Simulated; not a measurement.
# MnSi2, a composed functional: a self-consistent calculation at fixed positions

Program: an electronic-structure code (development build), plane waves with its own PAW datasets. The cell is a known structure type with other elements put in, then strained and with its atoms displaced. It was generated, and needn't be a real material.

## Input

Lengths are in Å, energies in eV and positions fractional. Keys for the starting density, mixing and convergence are left out.

```yaml
crystal:
  lattice:
    - [3.550557, -0.015639, -0.152584]
    - [-1.788822, 3.057541, 0.09099]
    - [-0.154107, 0.017141, 3.564015]
  atoms:
    - { symbol: Mn, position: [0.976275, 0.062137, 0.000538] }
    - { symbol: Si, position: [0.330777, 0.670449, 0.473799] }
    - { symbol: Si, position: [0.682329, 0.372321, 0.427683] }
kpoints:
  mp_grid: { grid: [6, 6, 5], shift: [0.5, 0.0, 0.5] }
magnetization:
  spin_polarized: false
scf:
  occupations: { method: fermi_dirac }
  lower_state_search: "off"
hamiltonian:
  pseudopotentials: { kind: paw }
  xc: { exchange: rpw86, correlation: lda }
basis:
  ecutwfc: 420
```

## Result

- Free energy: -5269.0071 eV per cell, -1756.3357 eV per atom (its zero depends on the PAW datasets)
- Energy extrapolated to zero smearing: -5268.9216 eV per cell
- Valence electrons: 23
- k-points at the start of the run: 90
- Spin: not polarised

Electrons near each atom are the smooth valence density's integral over a sphere (radii in Å: Mn 1.40, Si 1.40). The spheres may overlap, only waves up to 11 Å⁻¹ are summed, and the values aren't ionic charges.

| Atom | Electrons |
|---|---|
| Mn 1 | 14.65 |
| Si 2 | 4.51 |
| Si 3 | 4.54 |

Long-wave Fourier components of the smooth valence density, as its integral over the cell times exp(-iG·r), in electrons:

| h k l | d, Å | Re | Im |
|---|---|---|---|
| 0 0 1 | 3.554 | 8.27 | -1.12 |
| 1 -1 0 | 3.073 | 7.98 | 5.45 |
| 1 0 0 | 3.051 | 9.41 | 1.66 |
| 0 1 0 | 3.050 | 8.32 | -3.89 |
| 1 -1 -1 | 2.421 | 8.32 | 4.58 |
| 1 0 -1 | 2.399 | 9.17 | 1.29 |
| 0 1 1 | 2.325 | 8.47 | -3.32 |
| 0 1 -1 | 2.304 | 8.56 | -3.51 |
| 1 0 1 | 2.239 | 8.68 | 1.29 |
| 1 -1 1 | 2.239 | 7.44 | 4.38 |
| 0 0 2 | 1.777 | 6.57 | -0.07 |
| 2 -1 0 | 1.770 | 4.71 | 4.18 |
| 1 -2 0 | 1.769 | 3.63 | 5.22 |
| 1 1 0 | 1.757 | 6.01 | -1.50 |

This state isn't known to be the ground state.
